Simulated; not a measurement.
# Bi2Ba2Ag2, a composed functional: a self-consistent calculation at fixed positions

Program: an electronic-structure code (development build), plane waves with its own PAW datasets. The cell matches entry 1509219 of the Crystallography Open Database, at 0.992 times its volume per atom.

## Input

Lengths are in Å, energies in eV and positions fractional. Keys for the starting density, mixing and convergence are left out.

```yaml
crystal:
  lattice:
    - [2.469951, 4.278077, 0.0]
    - [-2.469951, 4.278077, 0.0]
    - [0.0, 0.0, 9.121815]
  atoms:
    - { symbol: Bi, position: [0.3333, 0.3334, 0.75] }
    - { symbol: Bi, position: [0.6666, 0.6667, 0.25] }
    - { symbol: Ba, position: [0.3333, 0.3334, 0.25] }
    - { symbol: Ba, position: [0.6666, 0.6667, 0.75] }
    - { symbol: Ag, position: [0.0, 0.0, 0.0] }
    - { symbol: Ag, position: [0.0, 0.0, 0.5] }
kpoints:
  mp_grid: { grid: [3, 3, 1], shift: [0, 0, 0] }
magnetization:
  spin_polarized: false
scf:
  occupations: { method: methfessel_paxton, width: 0.0349 }
hamiltonian:
  pseudopotentials: { kind: paw }
  xc:
    exchange: pbe
    correlation: pbe
    exx: { coeff: 0.32, omega: 0.257 }
basis:
  ecutwfc: 420
```

## Result

The hybrid ran on the mesh above. Its free energy and density were then corrected to a 4×4×2 mesh, by adding the change that a PBE run showed between the two meshes.

- Free energy: -51900.8679 eV per cell, -8650.1447 eV per atom (its zero depends on the PAW datasets)
- Valence electrons: 88
- k-points at the start of the run: 4
- Spin: not polarised

Electrons near each atom are the smooth valence density's integral over a sphere (radii in Å: Bi 1.40, Ba 1.40, Ag 1.40). The spheres may overlap, only waves up to 11 Å⁻¹ are summed, and the values aren't ionic charges.

| Atom | Electrons |
|---|---|
| Bi 1 | 13.08 |
| Bi 2 | 13.08 |
| Ba 3 | 7.59 |
| Ba 4 | 7.59 |
| Ag 5 | 17.89 |
| Ag 6 | 17.89 |

Long-wave Fourier components of the smooth valence density, as its integral over the cell times exp(-iG·r), in electrons:

| h k l | d, Å | Re | Im |
|---|---|---|---|
| 0 0 2 | 4.561 | -2.89 | 0.00 |
| 0 1 0 | 4.278 | 14.6 | 0.01 |
| 1 0 0 | 4.278 | 14.6 | -0.01 |
| 1 1 0 | 4.278 | 14.5 | 0.00 |
| 0 1 1 | 3.873 | 8.69 | 0.00 |
| 0 1 -1 | 3.873 | -8.69 | 0.00 |
| 1 0 1 | 3.873 | 8.69 | 0.00 |
| 1 0 -1 | 3.873 | -8.69 | 0.00 |
| 1 1 1 | 3.873 | -8.76 | 0.00 |
| 1 1 -1 | 3.873 | 8.76 | 0.00 |
| 0 1 2 | 3.120 | 37.9 | 0.00 |
| 0 1 -2 | 3.120 | 37.9 | 0.00 |
| 1 0 2 | 3.120 | 37.9 | 0.00 |
| 1 0 -2 | 3.120 | 37.9 | 0.00 |

This state isn't known to be the ground state.
